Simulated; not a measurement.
# YbOs2Si2, PBE with spin-orbit coupling: a self-consistent calculation at fixed positions

Program: an electronic-structure code (development build), plane waves with its own PAW datasets. The cell matches entry 1538237 of the Crystallography Open Database, at 1.044 times its volume per atom.

## Input

Lengths are in Å, energies in eV and positions fractional. Keys for the starting density, mixing and convergence are left out.

```yaml
crystal:
  lattice:
    - [0.0, 4.175431, 0.0]
    - [4.175431, 0.0, 0.0]
    - [2.087716, 2.087716, -4.878304]
  atoms:
    - { symbol: Yb, position: [0.0, 0.0, 0.0], spin: 1, spin_axis: [0.36613, 0.36613, -0.85551] }
    - { symbol: Os, position: [0.75, 0.25, 0.5], spin: 2, spin_axis: [0.36613, 0.36613, -0.85551] }
    - { symbol: Os, position: [0.25, 0.75, 0.5], spin: 2, spin_axis: [0.36613, 0.36613, -0.85551] }
    - { symbol: Si, position: [0.375, 0.375, 0.25] }
    - { symbol: Si, position: [0.625, 0.625, 0.75] }
kpoints:
  mp_grid: { grid: [5, 5, 4], shift: [0.0, 0.0, 0.5] }
magnetization:
  noncollinear: true
  spin_orbit: true
scf:
  occupations: { method: gaussian, width: 0.0829 }
hamiltonian:
  pseudopotentials: { kind: paw_fr }
  xc: pbe
basis:
  ecutwfc: 420
```

## Result

- Free energy: -37913.1826 eV per cell, -7582.6365 eV per atom (its zero depends on the PAW datasets)
- Energy extrapolated to zero smearing: -37913.1701 eV per cell
- Valence electrons: 64
- k-points at the start of the run: 30
- Spin: spinor wavefunctions
- Total spin moment of the cell: about (0.1, 0.1, 0.0) μB

Electrons near each atom are the smooth valence density's integral over a sphere (radii in Å: Yb 1.40, Os 1.40, Si 1.40). The spheres may overlap, only waves up to 11 Å⁻¹ are summed, and the values aren't ionic charges. The spin moments are the program's own, under a smooth weight round each atom that overlaps its neighbours', so an atom can show some of a neighbour's spin and they needn't add up to the total.

| Atom | Electrons | Spin moment (x, y, z), μB |
|---|---|---|
| Yb 1 | 22.00 | 0.06, 0.06, 0.01 |
| Os 2 | 15.05 | 0.00, 0.00, 0.00 |
| Os 3 | 15.05 | 0.00, 0.00, 0.00 |
| Si 4 | 4.03 | 0.00, 0.00, 0.00 |
| Si 5 | 4.03 | 0.00, 0.00, 0.00 |

Long-wave Fourier components of the smooth valence density, as its integral over the cell times exp(-iG·r), in electrons:

| h k l | d, Å | Re | Im |
|---|---|---|---|
| 0 0 1 | 4.878 | -5.37 | 0.00 |
| 0 1 1 | 3.839 | 16.0 | 0.00 |
| 1 0 1 | 3.839 | 16.0 | 0.00 |
| 0 1 0 | 3.839 | 16.0 | 0.00 |
| 1 0 0 | 3.839 | 16.0 | 0.00 |
| 1 -1 0 | 2.953 | 0.44 | 0.00 |
| 1 1 1 | 2.953 | 0.44 | 0.00 |
| 0 1 2 | 2.566 | 15.7 | 0.00 |
| 1 0 2 | 2.566 | 15.7 | 0.00 |
| 0 1 -1 | 2.566 | 15.7 | 0.00 |
| 1 0 -1 | 2.566 | 15.7 | 0.00 |
| 1 1 2 | 2.526 | 29.3 | 0.00 |
| 1 -1 1 | 2.526 | 29.3 | 0.00 |
| 1 -1 -1 | 2.526 | 29.3 | 0.00 |

This state isn't known to be the ground state.
